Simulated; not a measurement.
# La4In2Zn10, a composed functional: a self-consistent calculation at fixed positions

Program: an electronic-structure code (development build), plane waves with its own PAW datasets. The cell is a known structure type with other elements put in, at an estimated volume. It was generated, and needn't be a real material.

## Input

Lengths are in Å, energies in eV and positions fractional. Keys for the starting density, mixing and convergence are left out.

```yaml
crystal:
  lattice:
    - [4.610925, 0.0, 0.0]
    - [2.305463, -8.48717, 0.0]
    - [0.0, 0.0, -9.254881]
  atoms:
    - { symbol: La, position: [0.79365, 0.4127, 0.75] }
    - { symbol: La, position: [0.20635, 0.5873, 0.25] }
    - { symbol: La, position: [0.0, 0.0, 0.0] }
    - { symbol: La, position: [0.0, 0.0, 0.5] }
    - { symbol: In, position: [0.44323, 0.11354, 0.75] }
    - { symbol: In, position: [0.55677, 0.88646, 0.25] }
    - { symbol: Zn, position: [0.18519, 0.62962, 0.89132] }
    - { symbol: Zn, position: [0.81481, 0.37038, 0.39132] }
    - { symbol: Zn, position: [0.81481, 0.37038, 0.10868] }
    - { symbol: Zn, position: [0.18519, 0.62962, 0.60868] }
    - { symbol: Zn, position: [0.3441, 0.3118, 0.98482] }
    - { symbol: Zn, position: [0.6559, 0.6882, 0.48482] }
    - { symbol: Zn, position: [0.6559, 0.6882, 0.01518] }
    - { symbol: Zn, position: [0.3441, 0.3118, 0.51518] }
    - { symbol: Zn, position: [0.60207, 0.79586, 0.75] }
    - { symbol: Zn, position: [0.39793, 0.20414, 0.25] }
kpoints:
  mp_grid: { grid: [4, 2, 2], shift: [0.5, 0.5, 0.0] }
magnetization:
  spin_polarized: false
scf:
  occupations: { method: fermi_dirac }
  lower_state_search: "off"
hamiltonian:
  pseudopotentials: { kind: paw }
  xc: { exchange: { rpw86: 0.21, rpbe: 0.79 }, correlation: lda }
basis:
  ecutwfc: 420
```

## Result

- Free energy: -70311.8991 eV per cell, -4394.4937 eV per atom (its zero depends on the PAW datasets)
- Energy extrapolated to zero smearing: -70311.7095 eV per cell
- Valence electrons: 190
- k-points at the start of the run: 8
- Spin: not polarised

Electrons near each atom are the smooth valence density's integral over a sphere (radii in Å: La 1.40, In 1.40, Zn 1.40). The spheres may overlap, only waves up to 11 Å⁻¹ are summed, and the values aren't ionic charges.

| Atom | Electrons |
|---|---|
| La 1 | 8.24 |
| La 2 | 8.24 |
| La 3 | 8.18 |
| La 4 | 8.18 |
| In 5 | 11.65 |
| In 6 | 11.65 |
| Zn 7 | 11.30 |
| Zn 8 | 11.30 |
| Zn 9 | 11.30 |
| Zn 10 | 11.30 |
| Zn 11 | 11.33 |
| Zn 12 | 11.33 |
| Zn 13 | 11.33 |
| Zn 14 | 11.33 |
| Zn 15 | 11.24 |
| Zn 16 | 11.24 |

Long-wave Fourier components of the smooth valence density, as its integral over the cell times exp(-iG·r), in electrons:

| h k l | d, Å | Re | Im |
|---|---|---|---|
| 0 1 0 | 8.487 | -21.1 | 0.00 |
| 0 1 1 | 6.255 | -13.5 | 0.00 |
| 0 1 -1 | 6.255 | 13.5 | 0.00 |
| 0 0 2 | 4.627 | 7.51 | 0.00 |
| 1 0 0 | 4.450 | -24.5 | 0.00 |
| 1 1 0 | 4.450 | -24.5 | 0.00 |
| 0 2 0 | 4.244 | -26.0 | 0.00 |
| 0 1 2 | 4.063 | -17.5 | 0.00 |
| 0 1 -2 | 4.063 | -17.5 | 0.00 |
| 1 0 1 | 4.010 | 9.06 | 0.00 |
| 1 0 -1 | 4.010 | -9.06 | 0.00 |
| 1 1 1 | 4.010 | -9.06 | 0.00 |
| 1 1 -1 | 4.010 | 9.06 | 0.00 |
| 0 2 1 | 3.857 | 19.3 | 0.00 |

This state isn't known to be the ground state.
